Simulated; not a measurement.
# O6Cu3LuBa2, PBE: a self-consistent calculation at fixed positions

Program: an electronic-structure code (development build), plane waves with its own PAW datasets. The cell is strained, with displaced atoms. It was generated, and needn't be a real material.

## Input

Lengths are in Å, energies in eV and positions fractional. Keys for the starting density, mixing and convergence are left out.

```yaml
crystal:
  lattice:
    - [3.795812, 0.001881, 0.002325]
    - [0.001881, 3.793418, 0.002013]
    - [0.007168, 0.006207, 11.702439]
  atoms:
    - { symbol: O, position: [0.981572, 0.99161, 0.163548] }
    - { symbol: O, position: [0.983071, 0.013572, 0.860827] }
    - { symbol: Cu, position: [0.986591, 0.017632, 0.373127] }
    - { symbol: Cu, position: [0.96944, 0.999725, 0.641817] }
    - { symbol: Lu, position: [0.505719, 0.485967, 0.498549] }
    - { symbol: Ba, position: [0.50239, 0.55549, 0.200433] }
    - { symbol: Ba, position: [0.518149, 0.483114, 0.813861] }
    - { symbol: Cu, position: [0.015156, 0.017612, 0.005627] }
    - { symbol: O, position: [0.007337, 0.496633, 0.394371] }
    - { symbol: O, position: [0.516613, 0.004485, 0.382253] }
    - { symbol: O, position: [0.998375, 0.506253, 0.611897] }
    - { symbol: O, position: [0.479058, 0.009293, 0.626432] }
kpoints:
  mp_grid: { grid: [5, 5, 2], shift: [0.5, 0.0, 0.0] }
magnetization:
  spin_polarized: false
scf:
  occupations: { method: fermi_dirac }
  lower_state_search: "off"
hamiltonian:
  pseudopotentials: { kind: paw }
  xc: pbe
basis:
  ecutwfc: 420
```

## Result

- Free energy: -49918.3393 eV per cell, -4159.8616 eV per atom (its zero depends on the PAW datasets)
- Energy extrapolated to zero smearing: -49918.3125 eV per cell
- Valence electrons: 138
- k-points at the start of the run: 26
- Spin: not polarised

Electrons near each atom are the smooth valence density's integral over a sphere (radii in Å: O 0.95, Cu 1.40, Lu 1.40, Ba 1.40). The spheres may overlap, only waves up to 11 Å⁻¹ are summed, and the values aren't ionic charges.

| Atom | Electrons |
|---|---|
| O 1 | 5.65 |
| O 2 | 5.72 |
| Cu 3 | 19.60 |
| Cu 4 | 19.38 |
| Lu 5 | 23.13 |
| Ba 6 | 7.44 |
| Ba 7 | 7.41 |
| Cu 8 | 19.42 |
| O 9 | 5.76 |
| O 10 | 5.76 |
| O 11 | 5.71 |
| O 12 | 5.70 |

Long-wave Fourier components of the smooth valence density, as its integral over the cell times exp(-iG·r), in electrons:

| h k l | d, Å | Re | Im |
|---|---|---|---|
| 0 0 1 | 11.702 | -34.7 | -0.13 |
| 0 0 2 | 5.851 | 23.6 | 0.93 |
| 0 0 3 | 3.901 | 15.2 | -3.24 |
| 1 0 0 | 3.796 | 28.2 | 4.98 |
| 0 1 0 | 3.793 | 28.7 | -4.54 |
| 1 0 1 | 3.612 | 14.9 | -3.76 |
| 0 1 1 | 3.610 | 18.2 | 1.69 |
| 1 0 -1 | 3.609 | 17.1 | -3.98 |
| 0 1 -1 | 3.607 | 16.0 | 1.36 |
| 1 0 2 | 3.186 | -1.76 | -3.01 |
| 0 1 2 | 3.185 | -2.02 | -5.26 |
| 1 0 -2 | 3.183 | -2.33 | -1.13 |
| 0 1 -2 | 3.182 | -8.78 | -2.74 |
| 0 0 4 | 2.926 | -18.8 | 7.40 |

This state isn't known to be the ground state.
